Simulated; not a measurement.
# MoCs2Br6, LDA +U: a self-consistent calculation at fixed positions

Program: an electronic-structure code (development build), plane waves with its own PAW datasets. The cell is a known structure type with other elements put in, at an estimated volume. It was generated, and needn't be a real material.

## Input

Lengths are in Å, energies in eV and positions fractional. Keys for the starting density, mixing and convergence are left out.

```yaml
crystal:
  lattice:
    - [0.0, 5.61156663, 5.61156663]
    - [5.61156663, 0.0, 5.61156663]
    - [5.61156663, 5.61156663, 0.0]
  atoms:
    - { symbol: Mo, position: [0.0, 0.0, 0.0], spin: 2.0 }
    - { symbol: Cs, position: [0.25, 0.25, 0.25] }
    - { symbol: Cs, position: [0.75, 0.75, 0.75] }
    - { symbol: Br, position: [0.780530695, 0.219469305, 0.219469305] }
    - { symbol: Br, position: [0.219469305, 0.780530695, 0.780530695] }
    - { symbol: Br, position: [0.219469305, 0.780530695, 0.219469305] }
    - { symbol: Br, position: [0.780530695, 0.219469305, 0.780530695] }
    - { symbol: Br, position: [0.219469305, 0.219469305, 0.780530695] }
    - { symbol: Br, position: [0.780530695, 0.780530695, 0.219469305] }
kpoints:
  mp_grid: { grid: [3, 3, 3], shift: [0.0, 0.0, 0.0] }
magnetization:
  spin_polarized: true
scf:
  occupations: { method: fermi_dirac }
hamiltonian:
  pseudopotentials: { kind: paw }
  xc: lda
  hubbard:
    projectors: all-electron-ortho-atomic
    sites: [{ species: Mo, l: d, u_eff: 3.71 }]
basis:
  ecutwfc: 420
```

## Result

- Free energy: -32021.9260 eV per cell, -3557.9918 eV per atom (its zero depends on the PAW datasets)
- Energy extrapolated to zero smearing: -32021.9232 eV per cell
- Valence electrons: 74
- k-points at the start of the run: 14 (the crystal's symmetry wasn't imposed)
- Spin: collinear
- Total spin moment of the cell: about 2.0 μB

Electrons near each atom are the smooth valence density's integral over a sphere (radii in Å: Mo 1.40, Cs 1.40, Br 1.40). The spheres may overlap, only waves up to 11 Å⁻¹ are summed, and the values aren't ionic charges. The spin moments are the program's own, from other spheres that don't overlap.

| Atom | Electrons | Spin moment, μB |
|---|---|---|
| Mo 1 | 12.67 | 1.41 |
| Cs 2 | 6.65 | 0.01 |
| Cs 3 | 6.65 | 0.01 |
| Br 4 | 6.13 | 0.00 |
| Br 5 | 6.13 | 0.00 |
| Br 6 | 6.13 | 0.00 |
| Br 7 | 6.13 | 0.00 |
| Br 8 | 6.13 | 0.00 |
| Br 9 | 6.13 | 0.00 |

Eigenvalues of the Hubbard occupation matrices (spin up; spin down):

- Mo 1 4d: 0.33 0.49 0.49 0.98 0.98; 0.18 0.18 0.23 0.43 0.43

Long-wave Fourier components of the smooth valence density, as its integral over the cell times exp(-iG·r), in electrons:

| h k l | d, Å | Re | Im |
|---|---|---|---|
| 0 0 1 | 6.480 | 18.6 | 0.00 |
| 0 1 0 | 6.480 | 18.6 | 0.00 |
| 1 0 0 | 6.480 | 18.6 | 0.00 |
| 1 1 1 | 6.480 | 18.6 | 0.00 |
| 0 1 1 | 5.612 | 10.6 | 0.00 |
| 1 0 1 | 5.612 | 10.6 | 0.00 |
| 1 1 0 | 5.612 | 10.6 | 0.00 |
| 0 1 -1 | 3.968 | 11.5 | 0.00 |
| 1 0 -1 | 3.968 | 11.4 | 0.00 |
| 1 1 2 | 3.968 | 11.4 | 0.00 |
| 1 -1 0 | 3.968 | 11.5 | 0.00 |
| 1 2 1 | 3.968 | 11.5 | 0.00 |
| 2 1 1 | 3.968 | 11.4 | 0.00 |
| 0 1 2 | 3.384 | 7.25 | 0.00 |

This state isn't known to be the ground state.
